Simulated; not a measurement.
# EuCa15O16, PBE: a self-consistent calculation at fixed positions

Program: an electronic-structure code (development build), plane waves with its own PAW datasets. The cell is a crystal's, with a point defect. It was generated, and needn't be a real material.

## Input

Lengths are in Å, energies in eV and positions fractional. Keys for the starting density, mixing and convergence are left out.

```yaml
crystal:
  lattice:
    - [-4.80764745, 4.80764745, 4.80764745]
    - [4.80764745, -4.80764745, 4.80764745]
    - [4.80764745, 4.80764745, -4.80764745]
  atoms:
    - { symbol: Eu, position: [0.0, 0.0, 0.0], spin: 6.0 }
    - { symbol: Ca, position: [0.0, 0.25, 0.75] }
    - { symbol: Ca, position: [0.0, 0.5, 0.5] }
    - { symbol: Ca, position: [0.0, 0.75, 0.25] }
    - { symbol: Ca, position: [0.25, 0.0, 0.75] }
    - { symbol: Ca, position: [0.25, 0.25, 0.5] }
    - { symbol: Ca, position: [0.25, 0.5, 0.25] }
    - { symbol: Ca, position: [0.25, 0.75, 0.0] }
    - { symbol: Ca, position: [0.5, 0.0, 0.5] }
    - { symbol: Ca, position: [0.5, 0.25, 0.25] }
    - { symbol: Ca, position: [0.5, 0.5, 0.0] }
    - { symbol: Ca, position: [0.5, 0.75, 0.75] }
    - { symbol: Ca, position: [0.75, 0.0, 0.25] }
    - { symbol: Ca, position: [0.75, 0.25, 0.0] }
    - { symbol: Ca, position: [0.75, 0.5, 0.75] }
    - { symbol: Ca, position: [0.75, 0.75, 0.5] }
    - { symbol: O, position: [0.5, 0.5, 0.5] }
    - { symbol: O, position: [0.5, 0.75, 0.25] }
    - { symbol: O, position: [0.5, 0.0, 0.0] }
    - { symbol: O, position: [0.5, 0.25, 0.75] }
    - { symbol: O, position: [0.75, 0.5, 0.25] }
    - { symbol: O, position: [0.75, 0.75, 0.0] }
    - { symbol: O, position: [0.75, 0.0, 0.75] }
    - { symbol: O, position: [0.75, 0.25, 0.5] }
    - { symbol: O, position: [0.0, 0.5, 0.0] }
    - { symbol: O, position: [0.0, 0.75, 0.75] }
    - { symbol: O, position: [0.0, 0.0, 0.5] }
    - { symbol: O, position: [0.0, 0.25, 0.25] }
    - { symbol: O, position: [0.25, 0.5, 0.75] }
    - { symbol: O, position: [0.25, 0.75, 0.5] }
    - { symbol: O, position: [0.25, 0.0, 0.25] }
    - { symbol: O, position: [0.25, 0.25, 0.0] }
kpoints:
  mp_grid: { grid: [3, 3, 3], shift: [0.5, 0.5, 0.5] }
magnetization:
  spin_polarized: true
scf:
  occupations: { method: fermi_dirac, width: 0.057 }
hamiltonian:
  pseudopotentials: { kind: paw }
  xc: pbe
basis:
  ecutwfc: 420
total_charge: 1
```

## Result

- Free energy: -45162.5678 eV per cell, -1411.3302 eV per atom (its zero depends on the PAW datasets)
- Energy extrapolated to zero smearing: -45162.5170 eV per cell
- Valence electrons: 262
- k-points at the start of the run: 4
- Spin: collinear

Electrons near each atom are the smooth valence density's integral over a sphere (radii in Å: Eu 1.40, Ca 1.40, O 0.95). The spheres may overlap, only waves up to 11 Å⁻¹ are summed, and the values aren't ionic charges. The spin moments are the program's own, from other spheres that don't overlap.

| Atom | Electrons | Spin moment, μB |
|---|---|---|
| Eu 1 | 14.82 | 6.04 |
| Ca 2 | 8.65 | 0.00 |
| Ca 3 | 8.64 | 0.00 |
| Ca 4 | 8.65 | 0.00 |
| Ca 5 | 8.65 | 0.00 |
| Ca 6 | 8.65 | 0.00 |
| Ca 7 | 8.65 | 0.00 |
| Ca 8 | 8.65 | 0.00 |
| Ca 9 | 8.64 | 0.00 |
| Ca 10 | 8.65 | 0.00 |
| Ca 11 | 8.64 | 0.00 |
| Ca 12 | 8.65 | 0.00 |
| Ca 13 | 8.65 | 0.00 |
| Ca 14 | 8.65 | 0.00 |
| Ca 15 | 8.65 | 0.00 |
| Ca 16 | 8.65 | 0.00 |
| O 17 | 5.66 | 0.00 |
| O 18 | 5.65 | -0.01 |
| O 19 | 5.66 | 0.00 |
| O 20 | 5.65 | -0.01 |
| O 21 | 5.65 | -0.01 |
| O 22 | 5.66 | -0.04 |
| O 23 | 5.66 | -0.04 |
| O 24 | 5.65 | -0.01 |
| O 25 | 5.66 | 0.00 |
| O 26 | 5.66 | -0.04 |
| O 27 | 5.66 | 0.00 |
| O 28 | 5.66 | -0.04 |
| O 29 | 5.65 | -0.01 |
| O 30 | 5.65 | -0.01 |
| O 31 | 5.66 | -0.04 |
| O 32 | 5.66 | -0.04 |

Long-wave Fourier components of the smooth valence density, as its integral over the cell times exp(-iG·r), in electrons:

| h k l | d, Å | Re | Im |
|---|---|---|---|
| 1 0 -1 | 6.799 | 6.05 | 0.00 |
| 1 -1 0 | 6.799 | 6.05 | 0.00 |
| 0 1 -1 | 6.799 | 6.05 | 0.00 |
| 0 0 1 | 6.799 | 6.05 | 0.00 |
| 0 1 0 | 6.799 | 6.05 | 0.00 |
| 1 0 0 | 6.799 | 6.05 | 0.00 |
| 1 -1 -1 | 4.808 | 5.34 | 0.00 |
| 1 1 -1 | 4.808 | 5.34 | 0.00 |
| 1 -1 1 | 4.808 | 5.34 | 0.00 |
| 2 -1 -1 | 3.925 | 4.95 | 0.00 |
| 1 0 -2 | 3.925 | 4.95 | 0.00 |
| 1 1 -2 | 3.925 | 4.95 | 0.00 |
| 1 -2 0 | 3.925 | 4.95 | 0.00 |
| 1 -2 1 | 3.925 | 4.95 | 0.00 |

This state isn't known to be the ground state.
